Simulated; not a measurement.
# B6Lu, HSE06: a self-consistent calculation at fixed positions

Program: an electronic-structure code (development build), plane waves with its own PAW datasets. The cell is a known structure type with other elements put in, at an estimated volume. It was generated, and needn't be a real material.

## Input

Lengths are in Å, energies in eV and positions fractional. Keys for the starting density, mixing and convergence are left out.

```yaml
crystal:
  lattice:
    - [3.920904, 0.0, 0.0]
    - [0.0, 3.920904, 0.0]
    - [0.0, 0.0, 3.920904]
  atoms:
    - { symbol: B, position: [0.197, 0.5, 0.5] }
    - { symbol: B, position: [0.5, 0.197, 0.5] }
    - { symbol: B, position: [0.803, 0.5, 0.5] }
    - { symbol: B, position: [0.5, 0.803, 0.5] }
    - { symbol: B, position: [0.5, 0.5, 0.197] }
    - { symbol: B, position: [0.5, 0.5, 0.803] }
    - { symbol: Lu, position: [0.0, 0.0, 0.0] }
kpoints:
  mp_grid: { grid: [3, 3, 3], shift: [0, 0, 0] }
magnetization:
  spin_polarized: false
scf:
  occupations: { method: fermi_dirac, width: 0.0512 }
hamiltonian:
  pseudopotentials: { kind: paw }
  xc: hse06
basis:
  ecutwfc: 420
```

## Result

The hybrid ran on the mesh above. Its free energy and density were then corrected to a 5×5×5 mesh, by adding the change that a PBE run showed between the two meshes.

- Free energy: -15670.0093 eV per cell, -2238.5728 eV per atom (its zero depends on the PAW datasets)
- Valence electrons: 43
- k-points at the start of the run: 4
- Spin: not polarised

Electrons near each atom are the smooth valence density's integral over a sphere (radii in Å: B 1.15, Lu 1.40). The spheres may overlap, only waves up to 11 Å⁻¹ are summed, and the values aren't ionic charges.

| Atom | Electrons |
|---|---|
| B 1 | 4.03 |
| B 2 | 4.03 |
| B 3 | 4.03 |
| B 4 | 4.03 |
| B 5 | 4.03 |
| B 6 | 4.03 |
| Lu 7 | 22.77 |

Long-wave Fourier components of the smooth valence density, as its integral over the cell times exp(-iG·r), in electrons:

| h k l | d, Å | Re | Im |
|---|---|---|---|
| 0 0 1 | 3.921 | 12.9 | 0.00 |
| 0 1 0 | 3.921 | 12.9 | 0.00 |
| 1 0 0 | 3.921 | 12.9 | 0.00 |
| 0 1 1 | 2.772 | 17.2 | 0.00 |
| 0 1 -1 | 2.772 | 17.2 | 0.00 |
| 1 0 1 | 2.772 | 17.2 | 0.00 |
| 1 0 -1 | 2.772 | 17.2 | 0.00 |
| 1 1 0 | 2.772 | 17.2 | 0.00 |
| 1 -1 0 | 2.772 | 17.2 | 0.00 |
| 1 1 1 | 2.264 | 15.8 | 0.00 |
| 1 1 -1 | 2.264 | 15.8 | 0.00 |
| 1 -1 1 | 2.264 | 15.8 | 0.00 |
| 1 -1 -1 | 2.264 | 15.8 | 0.00 |
| 0 0 2 | 1.960 | 13.7 | 0.00 |

This state isn't known to be the ground state.
